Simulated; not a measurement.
# Y4Ni4O12, PBE +U: a self-consistent calculation at fixed positions

Program: an electronic-structure code (development build), plane waves with its own PAW datasets. The cell is a known structure type with other elements put in, at an estimated volume. It was generated, and needn't be a real material.

## Input

Lengths are in Å, energies in eV and positions fractional. Keys for the starting density, mixing and convergence are left out.

```yaml
crystal:
  lattice:
    - [0.0, 3.08862359, 8.59124525]
    - [5.34964062, 0.0, 0.0]
    - [0.0, -3.08861353, 4.29562262]
  atoms:
    - { symbol: "Y", position: [0.25, 0.0, 0.25] }
    - { symbol: "Y", position: [0.75, 0.5, 0.25] }
    - { symbol: "Y", position: [0.25, 0.5, 0.75] }
    - { symbol: "Y", position: [0.75, 0.0, 0.75] }
    - { symbol: Ni, position: [0.0, 0.0, 0.0] }
    - { symbol: Ni, position: [0.5, 0.5, 0.0] }
    - { symbol: Ni, position: [0.0, 0.5, 0.5] }
    - { symbol: Ni, position: [0.5, 0.0, 0.5] }
    - { symbol: O, position: [0.25, 0.5456, 0.25] }
    - { symbol: O, position: [0.75, 0.0456, 0.25] }
    - { symbol: O, position: [0.0228, 0.2272, 0.7044] }
    - { symbol: O, position: [0.5228, 0.7272, 0.7044] }
    - { symbol: O, position: [0.4772, 0.2272, 0.7956] }
    - { symbol: O, position: [0.9772, 0.7272, 0.7956] }
    - { symbol: O, position: [0.25, 0.9544, 0.75] }
    - { symbol: O, position: [0.75, 0.4544, 0.75] }
    - { symbol: O, position: [0.4772, 0.2728, 0.2956] }
    - { symbol: O, position: [0.9772, 0.7728, 0.2956] }
    - { symbol: O, position: [0.0228, 0.2728, 0.2044] }
    - { symbol: O, position: [0.5228, 0.7728, 0.2044] }
kpoints:
  mp_grid: { grid: [3, 4, 4], shift: [0.0, 0.5, 0.5] }
magnetization:
  spin_polarized: true
scf:
  occupations: { method: fermi_dirac }
hamiltonian:
  pseudopotentials: { kind: paw }
  xc: pbe
  hubbard:
    projectors: all-electron-ortho-atomic
    sites: [{ species: Ni, l: d, u_eff: 6.1 }]
basis:
  ecutwfc: 420
```

## Result

- Free energy: -45564.6638 eV per cell, -2278.2332 eV per atom (its zero depends on the PAW datasets)
- Energy extrapolated to zero smearing: -45564.6310 eV per cell
- Valence electrons: 188
- k-points at the start of the run: 24 (the crystal's symmetry wasn't imposed)
- Spin: collinear
- Total spin moment of the cell: about 4.0 μB

Electrons near each atom are the smooth valence density's integral over a sphere (radii in Å: Y 1.40, Ni 1.38, O 0.95). The spheres may overlap, only waves up to 11 Å⁻¹ are summed, and the values aren't ionic charges. The spin moments are the program's own, from other spheres that don't overlap.

| Atom | Electrons | Spin moment, μB |
|---|---|---|
| Y 1 | 8.72 | 0.00 |
| Y 2 | 8.72 | 0.00 |
| Y 3 | 8.72 | 0.00 |
| Y 4 | 8.72 | 0.00 |
| Ni 5 | 18.90 | 1.22 |
| Ni 6 | 18.90 | 1.22 |
| Ni 7 | 18.90 | 1.22 |
| Ni 8 | 18.90 | 1.22 |
| O 9 | 5.71 | -0.09 |
| O 10 | 5.71 | -0.09 |
| O 11 | 5.71 | -0.09 |
| O 12 | 5.71 | -0.09 |
| O 13 | 5.71 | -0.09 |
| O 14 | 5.71 | -0.09 |
| O 15 | 5.71 | -0.09 |
| O 16 | 5.71 | -0.09 |
| O 17 | 5.71 | -0.09 |
| O 18 | 5.71 | -0.09 |
| O 19 | 5.71 | -0.09 |
| O 20 | 5.71 | -0.09 |

Long-wave Fourier components of the smooth valence density, as the integral over the cell of the density times exp(-iG·r), in electrons:

| h k l | d, Å | Re | Im |
|---|---|---|---|
| 2 0 0 | 3.761 | 51.2 | 0.00 |
| 1 1 1 | 3.761 | 51.3 | 0.00 |
| 1 -1 1 | 3.761 | 51.3 | 0.00 |
| 1 1 -1 | 2.675 | 50.8 | 0.00 |
| 1 -1 -1 | 2.675 | 50.8 | 0.00 |
| 0 2 0 | 2.675 | 50.8 | 0.00 |
| 3 1 1 | 2.645 | 53.0 | 0.00 |
| 3 -1 1 | 2.645 | 53.0 | 0.00 |
| 2 0 2 | 2.645 | 53.0 | 0.00 |
| 3 1 0 | 2.271 | -15.8 | 0.00 |
| 3 -1 0 | 2.271 | 15.8 | 0.00 |
| 2 2 1 | 2.271 | 15.9 | 0.00 |
| 2 -2 1 | 2.271 | -15.9 | 0.00 |
| 1 1 2 | 2.271 | -15.9 | 0.00 |

This state isn't known to be the ground state.
